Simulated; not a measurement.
# SnHfPd, r2SCAN: a self-consistent calculation at fixed positions

Program: an electronic-structure code (development build), plane waves with its own PAW datasets. The cell is disordered. It was generated, and needn't be a real material.

## Input

Lengths are in Å, energies in eV and positions fractional. Keys for the starting density, mixing and convergence are left out.

```yaml
crystal:
  lattice:
    - [3.989621, 0.380973, -0.88625]
    - [0.077894, 4.284118, 0.723318]
    - [1.449081, -0.12308, 3.68085]
  atoms:
    - { symbol: Sn, position: [0.770576, 0.204089, 0.58777] }
    - { symbol: Hf, position: [0.277206, 0.21386, 0.085404] }
    - { symbol: Pd, position: [0.160254, 0.683102, 0.556512] }
kpoints:
  mp_grid: { grid: [5, 4, 5], shift: [0.0, 0.0, 0.0] }
magnetization:
  spin_polarized: false
scf:
  occupations: { method: gaussian, width: 0.0351 }
  lower_state_search: "off"
hamiltonian:
  pseudopotentials: { kind: paw }
  xc: r2scan
basis:
  ecutwfc: 500
```

## Result

- Free energy: -28756.9801 eV per cell, -9585.6600 eV per atom (its zero depends on the PAW datasets)
- Energy extrapolated to zero smearing: -28756.9793 eV per cell
- Valence electrons: 58
- k-points at the start of the run: 51
- Spin: not polarised

Electrons near each atom are the smooth valence density's integral over a sphere (radii in Å: Sn 1.40, Hf 1.40, Pd 1.40). The spheres may overlap, only waves up to 11 Å⁻¹ are summed, and the values aren't ionic charges.

| Atom | Electrons |
|---|---|
| Sn 1 | 12.62 |
| Hf 2 | 23.99 |
| Pd 3 | 17.38 |

Long-wave Fourier components of the smooth valence density, as the integral over the cell of the density times exp(-iG·r), in electrons:

| h k l | d, Å | Re | Im |
|---|---|---|---|
| 0 1 0 | 4.302 | 1.78 | -17.2 |
| 1 0 0 | 4.051 | 5.37 | -21.8 |
| 0 0 1 | 3.883 | -4.24 | -0.24 |
| 0 1 1 | 3.074 | -2.41 | -20.6 |
| 1 1 0 | 3.032 | -2.81 | 10.2 |
| 1 0 1 | 3.030 | -18.9 | -8.14 |
| 1 -1 0 | 2.872 | -2.76 | -4.94 |
| 0 1 -1 | 2.723 | 13.2 | -14.4 |
| 1 1 1 | 2.652 | -29.3 | 3.98 |
| 1 0 -1 | 2.620 | 0.28 | -14.6 |
| 1 -1 1 | 2.333 | 21.0 | -18.7 |
| 1 -1 -1 | 2.286 | 27.6 | 6.99 |
| 1 1 -1 | 2.193 | -17.4 | -19.4 |
| 0 2 0 | 2.151 | -22.4 | -15.2 |

This state isn't known to be the ground state.
